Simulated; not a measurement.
# Cl6HfTe4Br, PBE: a self-consistent calculation at fixed positions

Program: an electronic-structure code (development build), plane waves with its own PAW datasets. The cell is a crystal's, with a point defect. It was generated, and needn't be a real material.

## Input

Lengths are in Å, energies in eV and positions fractional. Keys for the starting density, mixing and convergence are left out.

```yaml
crystal:
  lattice:
    - [7.105414, 0.054164, 0.020556]
    - [0.711263, 7.122655, -0.01688]
    - [2.078003, 2.099296, 7.625198]
  atoms:
    - { symbol: Cl, position: [0.109777, 0.663623, 0.138261] }
    - { symbol: Cl, position: [0.939226, 0.332259, 0.871047] }
    - { symbol: Hf, position: [0.003214, 0.017525, 0.967833] }
    - { symbol: Cl, position: [0.20253, 0.032301, 0.701697] }
    - { symbol: Cl, position: [0.809832, 0.026701, 0.284847] }
    - { symbol: Cl, position: [0.27289, 0.094389, 0.127334] }
    - { symbol: Cl, position: [0.713515, 0.887934, 0.908128] }
    - { symbol: Te, position: [0.532185, 0.428266, 0.252183] }
    - { symbol: Te, position: [0.48891, 0.548428, 0.721668] }
    - { symbol: Te, position: [0.252484, 0.661882, 0.436014] }
    - { symbol: Te, position: [0.693184, 0.307225, 0.574832] }
    - { symbol: Br, position: [0.149575, 0.213359, 0.389594] }
kpoints:
  mp_grid: { grid: [3, 3, 3], shift: [0.5, 0.0, 0.5] }
magnetization:
  spin_polarized: false
scf:
  occupations: { method: fermi_dirac }
  lower_state_search: "off"
hamiltonian:
  pseudopotentials: { kind: paw }
  xc: pbe
basis:
  ecutwfc: 420
```

## Result

- Free energy: -52907.9557 eV per cell, -4408.9963 eV per atom (its zero depends on the PAW datasets)
- Energy extrapolated to zero smearing: -52907.8551 eV per cell
- Valence electrons: 139
- k-points at the start of the run: 14
- Spin: not polarised

Electrons near each atom are the smooth valence density's integral over a sphere (radii in Å: Cl 1.28, Hf 1.40, Te 1.40, Br 1.40). The spheres may overlap, only waves up to 11 Å⁻¹ are summed, and the values aren't ionic charges.

| Atom | Electrons |
|---|---|
| Cl 1 | 6.17 |
| Cl 2 | 6.35 |
| Hf 3 | 24.07 |
| Cl 4 | 6.34 |
| Cl 5 | 6.19 |
| Cl 6 | 6.16 |
| Cl 7 | 6.18 |
| Te 8 | 13.85 |
| Te 9 | 14.07 |
| Te 10 | 13.85 |
| Te 11 | 14.01 |
| Br 12 | 6.00 |

Long-wave Fourier components of the smooth valence density, as its integral over the cell times exp(-iG·r), in electrons:

| h k l | d, Å | Re | Im |
|---|---|---|---|
| 0 0 1 | 7.625 | 4.76 | 0.03 |
| 0 1 0 | 6.870 | 1.98 | -13.2 |
| 1 0 0 | 6.859 | 6.18 | -6.03 |
| 0 1 1 | 5.932 | 35.5 | 5.71 |
| 1 0 1 | 5.843 | 19.7 | 4.79 |
| 1 1 1 | 5.070 | 12.7 | -0.40 |
| 1 1 0 | 4.948 | 61.6 | -1.45 |
| 1 -1 0 | 4.765 | 26.8 | 1.64 |
| 1 0 -1 | 4.582 | 38.4 | 3.55 |
| 0 1 -1 | 4.547 | 31.2 | -0.29 |
| 1 -1 -1 | 4.068 | 32.9 | -1.92 |
| 1 -1 1 | 4.015 | 23.3 | 7.38 |
| 0 0 2 | 3.812 | 4.35 | 6.25 |
| 0 1 2 | 3.778 | 18.8 | 11.5 |

This state isn't known to be the ground state.
